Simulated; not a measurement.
# Si2Pt2La, PBE: a self-consistent calculation at fixed positions

Program: an electronic-structure code (development build), plane waves with its own PAW datasets. The cell is disordered. It was generated, and needn't be a real material.

## Input

Lengths are in Å, energies in eV and positions fractional. Keys for the starting density, mixing and convergence are left out.

```yaml
crystal:
  lattice:
    - [4.598661, -0.430962, 0.04465]
    - [0.890825, 4.323815, 0.691257]
    - [-0.811498, 0.687487, 4.582448]
  atoms:
    - { symbol: Si, position: [0.135826, 0.007984, 0.501768] }
    - { symbol: Si, position: [0.617433, 0.786203, 0.612186] }
    - { symbol: Pt, position: [0.749556, 0.964562, 0.059689] }
    - { symbol: Pt, position: [0.704719, 0.408286, 0.341883] }
    - { symbol: La, position: [0.172549, 0.399431, 0.888584] }
kpoints:
  mp_grid: { grid: [4, 4, 4], shift: [0.0, 0.0, 0.5] }
magnetization:
  spin_polarized: false
scf:
  occupations: { method: fermi_dirac }
  lower_state_search: "off"
hamiltonian:
  pseudopotentials: { kind: paw }
  xc: pbe
basis:
  ecutwfc: 420
```

## Result

- Free energy: -32569.3195 eV per cell, -6513.8639 eV per atom (its zero depends on the PAW datasets)
- Energy extrapolated to zero smearing: -32569.2720 eV per cell
- Valence electrons: 55
- k-points at the start of the run: 32
- Spin: not polarised

Electrons near each atom are the smooth valence density's integral over a sphere (radii in Å: Si 1.40, Pt 1.40, La 1.40). The spheres may overlap, only waves up to 11 Å⁻¹ are summed, and the values aren't ionic charges.

| Atom | Electrons |
|---|---|
| Si 1 | 3.75 |
| Si 2 | 3.73 |
| Pt 3 | 17.20 |
| Pt 4 | 17.25 |
| La 5 | 8.45 |

Long-wave Fourier components of the smooth valence density, as its integral over the cell times exp(-iG·r), in electrons:

| h k l | d, Å | Re | Im |
|---|---|---|---|
| 1 0 0 | 4.486 | -1.01 | 21.7 |
| 0 0 1 | 4.441 | 6.60 | -11.2 |
| 0 1 0 | 4.260 | -0.68 | -6.33 |
| 0 1 1 | 3.630 | 8.27 | 4.64 |
| 1 0 -1 | 3.557 | -13.3 | -1.79 |
| 1 1 0 | 3.376 | 1.81 | 3.99 |
| 1 -1 -1 | 2.872 | 10.7 | 15.4 |
| 1 0 1 | 2.866 | 16.6 | 5.20 |
| 1 -1 0 | 2.865 | 0.81 | 3.86 |
| 1 1 1 | 2.775 | -11.2 | 6.97 |
| 0 1 -1 | 2.714 | 13.4 | 1.08 |
| 1 1 -1 | 2.608 | -5.53 | 20.9 |
| 0 1 2 | 2.247 | 14.5 | -10.1 |
| 2 0 0 | 2.243 | -15.2 | -6.27 |

This state isn't known to be the ground state.
